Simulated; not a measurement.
# Fe2Se2, PBEsol +U: a self-consistent calculation at fixed positions

Program: an electronic-structure code (development build), plane waves with its own PAW datasets. The cell is a known structure type with other elements put in, at an estimated volume. It was generated, and needn't be a real material.

## Input

Lengths are in Å, energies in eV and positions fractional. Keys for the starting density, mixing and convergence are left out.

```yaml
crystal:
  lattice:
    - [5.4917007, 2.74585035, 2.74585035]
    - [2.74585035, 5.4917007, 2.74585035]
    - [2.74585035, 2.74585035, 5.4917007]
  atoms:
    - { symbol: Fe, position: [0.0, 0.0, 0.0], spin: 4.0 }
    - { symbol: Fe, position: [0.5, 0.5, 0.5], spin: -4.0 }
    - { symbol: Se, position: [0.25, 0.25, 0.25] }
    - { symbol: Se, position: [0.75, 0.75, 0.75] }
kpoints:
  mp_grid: { grid: [5, 5, 5], shift: [0.5, 0.5, 0.5] }
magnetization:
  spin_polarized: true
scf:
  occupations: { method: fermi_dirac }
hamiltonian:
  pseudopotentials: { kind: paw }
  xc: pbesol
  hubbard:
    projectors: all-electron-ortho-atomic
    sites: [{ species: Fe, l: d, u_eff: 5.26 }]
basis:
  ecutwfc: 420
```

## Result

- Free energy: -19742.4559 eV per cell, -4935.6140 eV per atom (its zero depends on the PAW datasets)
- Energy extrapolated to zero smearing: -19742.4558 eV per cell
- Valence electrons: 64
- k-points at the start of the run: 63 (the crystal's symmetry wasn't imposed)
- Spin: collinear
- Total spin moment of the cell: about 0.0 μB

Electrons near each atom are the smooth valence density's integral over a sphere (radii in Å: Fe 1.40, Se 1.40). The spheres may overlap, only waves up to 11 Å⁻¹ are summed, and the values aren't ionic charges. The spin moments are the program's own, from other spheres that don't overlap.

| Atom | Electrons | Spin moment, μB |
|---|---|---|
| Fe 1 | 14.85 | 3.61 |
| Fe 2 | 14.85 | -3.61 |
| Se 3 | 15.09 | 0.00 |
| Se 4 | 15.09 | 0.00 |

Long-wave Fourier components of the smooth valence density, as the integral over the cell of the density times exp(-iG·r), in electrons:

| h k l | d, Å | Re | Im |
|---|---|---|---|
| 1 0 0 | 3.312 | -0.08 | 0.00 |
| 0 0 1 | 3.312 | 0.08 | 0.00 |
| 0 1 1 | 3.171 | 0.59 | 0.00 |
| 2 2 2 | 3.171 | 0.52 | 0.00 |
| 1 0 1 | 3.171 | 0.65 | 0.00 |
| 1 1 0 | 3.171 | 0.59 | 0.00 |
| 1 2 1 | 2.746 | 41.8 | 0.00 |
| 2 1 1 | 2.746 | 41.9 | 0.00 |
| 1 1 2 | 2.746 | 41.9 | 0.00 |
| 1 2 2 | 2.520 | -0.07 | 0.00 |
| 2 2 1 | 2.520 | 0.07 | 0.00 |
| 3 2 2 | 2.114 | -0.14 | 0.00 |
| 2 2 3 | 2.114 | 0.14 | 0.00 |
| 1 -1 0 | 1.942 | 31.6 | 0.00 |

This state isn't known to be the ground state.
